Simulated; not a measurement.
# S8Sn5Tl, r2SCAN: a self-consistent calculation at fixed positions

Program: an electronic-structure code (development build), plane waves with its own PAW datasets. The cell is a known structure type with other elements put in, then strained and with its atoms displaced. It was generated, and needn't be a real material.

## Input

Lengths are in Å, energies in eV and positions fractional. Keys for the starting density, mixing and convergence are left out.

```yaml
crystal:
  lattice:
    - [0.003836, 3.812782, -0.018067]
    - [9.950287, -1.896412, 0.017676]
    - [2.407326, 0.045898, -9.186255]
  atoms:
    - { symbol: S, position: [0.895228, 0.866625, 0.627978] }
    - { symbol: S, position: [0.063908, 0.161472, 0.357797] }
    - { symbol: Sn, position: [0.815461, 0.585251, 0.797549] }
    - { symbol: Sn, position: [0.248293, 0.437315, 0.219668] }
    - { symbol: S, position: [0.619797, 0.323079, 0.011858] }
    - { symbol: S, position: [0.376878, 0.648919, 0.002121] }
    - { symbol: Sn, position: [0.243386, 0.307271, 0.532497] }
    - { symbol: Sn, position: [0.858917, 0.677574, 0.486337] }
    - { symbol: S, position: [0.690755, 0.196994, 0.655811] }
    - { symbol: S, position: [0.393398, 0.826786, 0.34625] }
    - { symbol: S, position: [0.306569, 0.515992, 0.665317] }
    - { symbol: S, position: [0.63396, 0.499176, 0.354553] }
    - { symbol: Sn, position: [0.520658, 0.0062, 0.49138] }
    - { symbol: Tl, position: [0.058403, 0.966227, 0.016362] }
kpoints:
  mp_grid: { grid: [5, 2, 2], shift: [0.0, 0.5, 0.5] }
magnetization:
  spin_polarized: false
scf:
  occupations: { method: fermi_dirac }
  lower_state_search: "off"
hamiltonian:
  pseudopotentials: { kind: paw }
  xc: r2scan
basis:
  ecutwfc: 500
```

## Result

- Free energy: -48896.9167 eV per cell, -3492.6369 eV per atom (its zero depends on the PAW datasets)
- Energy extrapolated to zero smearing: -48896.8265 eV per cell
- Valence electrons: 131
- k-points at the start of the run: 10
- Spin: not polarised

Electrons near each atom are the smooth valence density's integral over a sphere (radii in Å: S 1.32, Sn 1.40, Tl 1.40). The spheres may overlap, only waves up to 11 Å⁻¹ are summed, and the values aren't ionic charges.

| Atom | Electrons |
|---|---|
| S 1 | 5.45 |
| S 2 | 5.42 |
| Sn 3 | 12.20 |
| Sn 4 | 12.50 |
| S 5 | 5.04 |
| S 6 | 5.20 |
| Sn 7 | 12.50 |
| Sn 8 | 12.37 |
| S 9 | 5.48 |
| S 10 | 5.41 |
| S 11 | 5.50 |
| S 12 | 5.81 |
| Sn 13 | 12.34 |
| Tl 14 | 11.07 |

Long-wave Fourier components of the smooth valence density, as its integral over the cell times exp(-iG·r), in electrons:

| h k l | d, Å | Re | Im |
|---|---|---|---|
| 0 1 0 | 9.629 | -14.7 | 2.27 |
| 0 0 1 | 9.188 | -28.8 | -1.12 |
| 0 1 1 | 7.688 | -9.59 | 1.97 |
| 0 1 -1 | 5.940 | 3.01 | 4.72 |
| 0 2 0 | 4.815 | 13.9 | -0.23 |
| 0 2 1 | 4.791 | 26.4 | -0.64 |
| 0 1 2 | 4.625 | 14.9 | -0.28 |
| 0 0 2 | 4.594 | 22.9 | -1.67 |
| 0 2 -1 | 3.881 | -2.98 | 7.12 |
| 0 2 2 | 3.844 | 4.11 | 3.31 |
| 0 1 -2 | 3.791 | 31.9 | 2.72 |
| 1 -1 0 | 3.740 | 16.3 | -5.61 |
| 1 0 0 | 3.740 | 1.95 | -3.51 |
| 1 0 1 | 3.537 | -9.85 | 1.76 |

This state isn't known to be the ground state.
